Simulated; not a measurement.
# Er2Mg2, a composed functional: a self-consistent calculation at fixed positions

Program: an electronic-structure code (development build), plane waves with its own PAW datasets. The cell is strained, with displaced atoms. It was generated, and needn't be a real material.

## Input

Lengths are in Å, energies in eV and positions fractional. Keys for the starting density, mixing and convergence are left out.

```yaml
crystal:
  lattice:
    - [3.897954, -0.02234, -3.832964]
    - [-0.014039, 3.900198, 0.008301]
    - [3.821284, -0.005738, 3.756294]
  atoms:
    - { symbol: Er, position: [0.976392, 0.995658, 0.009754] }
    - { symbol: Er, position: [0.515278, 0.95771, 0.484362] }
    - { symbol: Mg, position: [0.034185, 0.521013, 0.47655] }
    - { symbol: Mg, position: [0.505525, 0.485111, 0.029629] }
kpoints:
  mp_grid: { grid: [4, 5, 4], shift: [0.0, 0.0, 0.0] }
magnetization:
  spin_polarized: false
scf:
  occupations: { method: methfessel_paxton, width: 0.1011 }
  lower_state_search: "off"
hamiltonian:
  pseudopotentials: { kind: paw }
  xc: { exchange: pbe, correlation: none }
basis:
  ecutwfc: 420
```

## Result

- Free energy: -27777.4576 eV per cell, -6944.3644 eV per atom (its zero depends on the PAW datasets)
- Energy extrapolated to zero smearing: -27777.4486 eV per cell
- Valence electrons: 64
- k-points at the start of the run: 42
- Spin: not polarised

Electrons near each atom are the smooth valence density's integral over a sphere (radii in Å: Er 1.40, Mg 1.40). The spheres may overlap, only waves up to 11 Å⁻¹ are summed, and the values aren't ionic charges.

| Atom | Electrons |
|---|---|
| Er 1 | 19.97 |
| Er 2 | 19.97 |
| Mg 3 | 8.95 |
| Mg 4 | 8.96 |

Long-wave Fourier components of the smooth valence density, as the integral over the cell of the density times exp(-iG·r), in electrons:

| h k l | d, Å | Re | Im |
|---|---|---|---|
| 1 0 0 | 5.466 | -0.32 | 3.06 |
| 0 0 1 | 5.358 | 0.00 | -5.94 |
| 0 1 0 | 3.900 | 17.1 | 5.18 |
| 1 0 1 | 3.859 | 17.7 | 3.77 |
| 1 0 -1 | 3.794 | 17.3 | 1.86 |
| 1 -1 0 | 3.187 | 0.83 | 6.80 |
| 1 1 0 | 3.163 | 0.41 | 2.96 |
| 0 1 -1 | 3.156 | 0.15 | -5.20 |
| 0 1 1 | 3.150 | 1.01 | -5.04 |
| 1 -1 1 | 2.753 | 40.2 | -4.41 |
| 1 1 1 | 2.733 | 40.1 | 2.97 |
| 2 0 0 | 2.733 | 39.4 | -1.91 |
| 1 -1 -1 | 2.725 | 38.9 | -4.73 |
| 1 1 -1 | 2.714 | 39.2 | 2.60 |

This state isn't known to be the ground state. Spin polarisation was switched off, and a magnetic state may lie much lower.
